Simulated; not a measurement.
# Sr2MoFeO6, r2SCAN +U: a self-consistent calculation at fixed positions

Program: an electronic-structure code (development build), plane waves with its own PAW datasets. The cell matches entry 1526639 of the Crystallography Open Database, at 1.005 times its volume per atom.

## Input

Lengths are in Å, energies in eV and positions fractional. Keys for the starting density, mixing and convergence are left out.

```yaml
crystal:
  lattice:
    - [-2.79133326, 2.79133326, 3.96077913]
    - [2.79133326, -2.79133326, 3.96077913]
    - [2.79133326, 2.79133326, -3.96077913]
  atoms:
    - { symbol: Sr, position: [0.75, 0.25, 0.5] }
    - { symbol: Sr, position: [0.25, 0.75, 0.5] }
    - { symbol: Mo, position: [0.5, 0.5, 0.0], spin: 2.0 }
    - { symbol: Fe, position: [0.0, 0.0, 0.0], spin: -4.0 }
    - { symbol: O, position: [0.235, 0.235, 0.0] }
    - { symbol: O, position: [0.765, 0.765, 0.0] }
    - { symbol: O, position: [0.248, 0.248, 0.496] }
    - { symbol: O, position: [0.248, 0.752, 0.0] }
    - { symbol: O, position: [0.752, 0.752, 0.504] }
    - { symbol: O, position: [0.752, 0.248, 0.0] }
kpoints:
  mp_grid: { grid: [4, 4, 5], shift: [0.5, 0.5, 0.0] }
magnetization:
  spin_polarized: true
scf:
  occupations: { method: fermi_dirac }
hamiltonian:
  pseudopotentials: { kind: paw }
  xc: r2scan
  hubbard:
    projectors: all-electron-ortho-atomic
    sites:
      - { species: Fe, l: d, u_eff: 4.19 }
      - { species: Mo, l: d, u_eff: 3.47 }
basis:
  ecutwfc: 500
```

## Result

- Free energy: -19979.2296 eV per cell, -1997.9230 eV per atom (its zero depends on the PAW datasets)
- Energy extrapolated to zero smearing: -19979.2230 eV per cell
- Valence electrons: 86
- k-points at the start of the run: 40 (the crystal's symmetry wasn't imposed)
- Spin: collinear
- Total spin moment of the cell: about -4.0 μB

Electrons near each atom are the smooth valence density's integral over a sphere (radii in Å: Sr 1.40, Mo 1.40, Fe 1.40, O 0.95). The spheres may overlap, only waves up to 11 Å⁻¹ are summed, and the values aren't ionic charges. The spin moments are the program's own, from other spheres that don't overlap.

| Atom | Electrons | Spin moment, μB |
|---|---|---|
| Sr 1 | 8.02 | 0.00 |
| Sr 2 | 8.02 | 0.00 |
| Mo 3 | 12.97 | 0.52 |
| Fe 4 | 16.49 | -3.92 |
| O 5 | 5.77 | -0.09 |
| O 6 | 5.77 | -0.09 |
| O 7 | 5.77 | -0.08 |
| O 8 | 5.77 | -0.08 |
| O 9 | 5.77 | -0.08 |
| O 10 | 5.77 | -0.08 |

Long-wave Fourier components of the smooth valence density, as its integral over the cell times exp(-iG·r), in electrons:

| h k l | d, Å | Re | Im |
|---|---|---|---|
| 0 1 0 | 4.563 | 4.34 | 0.00 |
| 0 1 -1 | 4.563 | 4.32 | 0.00 |
| 1 0 0 | 4.563 | 4.32 | 0.00 |
| 1 0 -1 | 4.563 | 4.34 | 0.00 |
| 1 1 -1 | 3.961 | 20.3 | 0.00 |
| 1 -1 0 | 3.947 | 20.2 | 0.00 |
| 0 0 1 | 3.947 | 20.2 | 0.00 |
| 0 2 -1 | 2.796 | 17.5 | 0.00 |
| 1 1 0 | 2.796 | 17.5 | 0.00 |
| 1 1 -2 | 2.796 | 17.5 | 0.00 |
| 2 0 -1 | 2.796 | 17.5 | 0.00 |
| 1 -1 -1 | 2.791 | 17.3 | 0.00 |
| 1 -1 1 | 2.791 | 17.5 | 0.00 |
| 1 2 -2 | 2.387 | 1.98 | 0.00 |

This state isn't known to be the ground state.
